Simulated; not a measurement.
# Li4Mn2Si2O7, r2SCAN: a self-consistent calculation at fixed positions

Program: an electronic-structure code (development build), plane waves with its own PAW datasets. The cell is a crystal's, with a point defect. It was generated, and needn't be a real material.

## Input

Lengths are in Å, energies in eV and positions fractional. Keys for the starting density, mixing and convergence are left out.

```yaml
crystal:
  lattice:
    - [6.108269, 0.018241, -0.017426]
    - [0.015509, 5.249187, -0.003559]
    - [-0.013714, -0.003294, 4.827435]
  atoms:
    - { symbol: Li, position: [0.730591, 0.83831, 0.008446] }
    - { symbol: Li, position: [0.741515, 0.168626, 0.491987] }
    - { symbol: Li, position: [0.258357, 0.815465, 0.98544] }
    - { symbol: Li, position: [0.239343, 0.173577, 0.500065] }
    - { symbol: Mn, position: [0.50516, 0.337217, 0.002475] }
    - { symbol: Mn, position: [0.980523, 0.672914, 0.494042] }
    - { symbol: Si, position: [0.007093, 0.311979, 0.972881] }
    - { symbol: Si, position: [0.502364, 0.686676, 0.484817] }
    - { symbol: O, position: [0.498154, 0.671372, 0.141635] }
    - { symbol: O, position: [0.995295, 0.317774, 0.659607] }
    - { symbol: O, position: [0.503129, 0.38965, 0.589758] }
    - { symbol: O, position: [0.994448, 0.60126, 0.10155] }
    - { symbol: O, position: [0.780349, 0.185599, 0.076682] }
    - { symbol: O, position: [0.732352, 0.825684, 0.615862] }
    - { symbol: O, position: [0.279135, 0.821086, 0.601709] }
kpoints:
  mp_grid: { grid: [3, 4, 4], shift: [0.5, 0.5, 0.5] }
magnetization:
  spin_polarized: false
scf:
  occupations: { method: fermi_dirac, width: 0.1235 }
  lower_state_search: "off"
hamiltonian:
  pseudopotentials: { kind: paw }
  xc: r2scan
basis:
  ecutwfc: 500
```

## Result

- Free energy: -13894.5034 eV per cell, -926.3002 eV per atom (its zero depends on the PAW datasets)
- Energy extrapolated to zero smearing: -13894.3528 eV per cell
- Valence electrons: 92
- k-points at the start of the run: 24
- Spin: not polarised

Electrons near each atom are the smooth valence density's integral over a sphere (radii in Å: Li 1.40, Mn 1.40, Si 1.40, O 0.95). The spheres may overlap, only waves up to 11 Å⁻¹ are summed, and the values aren't ionic charges.

| Atom | Electrons |
|---|---|
| Li 1 | 4.18 |
| Li 2 | 3.89 |
| Li 3 | 3.81 |
| Li 4 | 3.62 |
| Mn 5 | 14.88 |
| Mn 6 | 15.05 |
| Si 7 | 6.80 |
| Si 8 | 6.81 |
| O 9 | 5.94 |
| O 10 | 5.99 |
| O 11 | 5.87 |
| O 12 | 5.87 |
| O 13 | 5.92 |
| O 14 | 5.90 |
| O 15 | 5.88 |

Long-wave Fourier components of the smooth valence density, as its integral over the cell times exp(-iG·r), in electrons:

| h k l | d, Å | Re | Im |
|---|---|---|---|
| 1 0 0 | 6.108 | -1.01 | 7.88 |
| 0 1 0 | 5.249 | -16.7 | 4.59 |
| 0 0 1 | 4.827 | -3.13 | 3.82 |
| 1 1 0 | 3.993 | 4.17 | 13.1 |
| 1 -1 0 | 3.969 | -3.37 | -10.5 |
| 1 0 -1 | 3.798 | -18.2 | 2.05 |
| 1 0 1 | 3.777 | -13.7 | 4.61 |
| 0 1 -1 | 3.556 | -6.00 | -18.3 |
| 0 1 1 | 3.551 | 0.69 | -13.3 |
| 1 1 -1 | 3.084 | 9.11 | 2.76 |
| 1 -1 -1 | 3.070 | 2.65 | 1.02 |
| 1 1 1 | 3.070 | 13.5 | -0.19 |
| 1 -1 1 | 3.062 | 1.36 | 5.19 |
| 2 0 0 | 3.054 | 20.1 | 3.89 |

This state isn't known to be the ground state.
